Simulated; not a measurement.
# Cl2FOs2, PBE: a self-consistent calculation at fixed positions

Program: an electronic-structure code (development build), plane waves with its own PAW datasets. The cell is a known structure type with other elements put in, then strained and with its atoms displaced. It was generated, and needn't be a real material.

## Input

Lengths are in Å, energies in eV and positions fractional. Keys for the starting density, mixing and convergence are left out.

```yaml
crystal:
  lattice:
    - [-0.058742, 4.186746, 0.083428]
    - [4.122939, -0.058742, 0.02835]
    - [1.998909, 1.966331, -4.819961]
  atoms:
    - { symbol: Cl, position: [0.359413, 0.411185, 0.291113] }
    - { symbol: Cl, position: [0.60179, 0.601376, 0.780828] }
    - { symbol: F, position: [0.995061, 0.93069, 0.017356] }
    - { symbol: Os, position: [0.768765, 0.303167, 0.518575] }
    - { symbol: Os, position: [0.237827, 0.724559, 0.528565] }
kpoints:
  mp_grid: { grid: [5, 5, 4], shift: [0.0, 0.5, 0.5] }
magnetization:
  spin_polarized: false
scf:
  occupations: { method: fermi_dirac }
  lower_state_search: "off"
hamiltonian:
  pseudopotentials: { kind: paw }
  xc: pbe
basis:
  ecutwfc: 420
```

## Result

- Free energy: -25728.6840 eV per cell, -5145.7368 eV per atom (its zero depends on the PAW datasets)
- Energy extrapolated to zero smearing: -25728.6276 eV per cell
- Valence electrons: 53
- k-points at the start of the run: 50
- Spin: not polarised

Electrons near each atom are the smooth valence density's integral over a sphere (radii in Å: Cl 1.28, F 0.96, Os 1.40). The spheres may overlap, only waves up to 11 Å⁻¹ are summed, and the values aren't ionic charges.

| Atom | Electrons |
|---|---|
| Cl 1 | 6.68 |
| Cl 2 | 6.53 |
| F 3 | 6.59 |
| Os 4 | 14.93 |
| Os 5 | 14.98 |

Long-wave Fourier components of the smooth valence density, as its integral over the cell times exp(-iG·r), in electrons:

| h k l | d, Å | Re | Im |
|---|---|---|---|
| 0 0 1 | 4.873 | -18.8 | 3.09 |
| 1 0 0 | 3.901 | 1.95 | -0.62 |
| 0 1 0 | 3.816 | -7.15 | 3.35 |
| 1 0 1 | 3.789 | -1.11 | 0.38 |
| 0 1 1 | 3.776 | 6.07 | 2.02 |
| 1 -1 0 | 2.979 | -6.19 | -2.24 |
| 1 1 1 | 2.895 | -4.80 | 5.20 |
| 1 0 -1 | 2.617 | 6.77 | 1.77 |
| 0 1 -1 | 2.569 | 11.6 | 3.44 |
| 1 -1 -1 | 2.562 | 18.6 | 1.34 |
| 0 1 2 | 2.533 | 6.13 | 0.05 |
| 1 1 0 | 2.531 | 19.3 | 0.80 |
| 1 -1 1 | 2.521 | 19.4 | -3.67 |
| 1 0 2 | 2.517 | 9.13 | -2.38 |

This state isn't known to be the ground state.
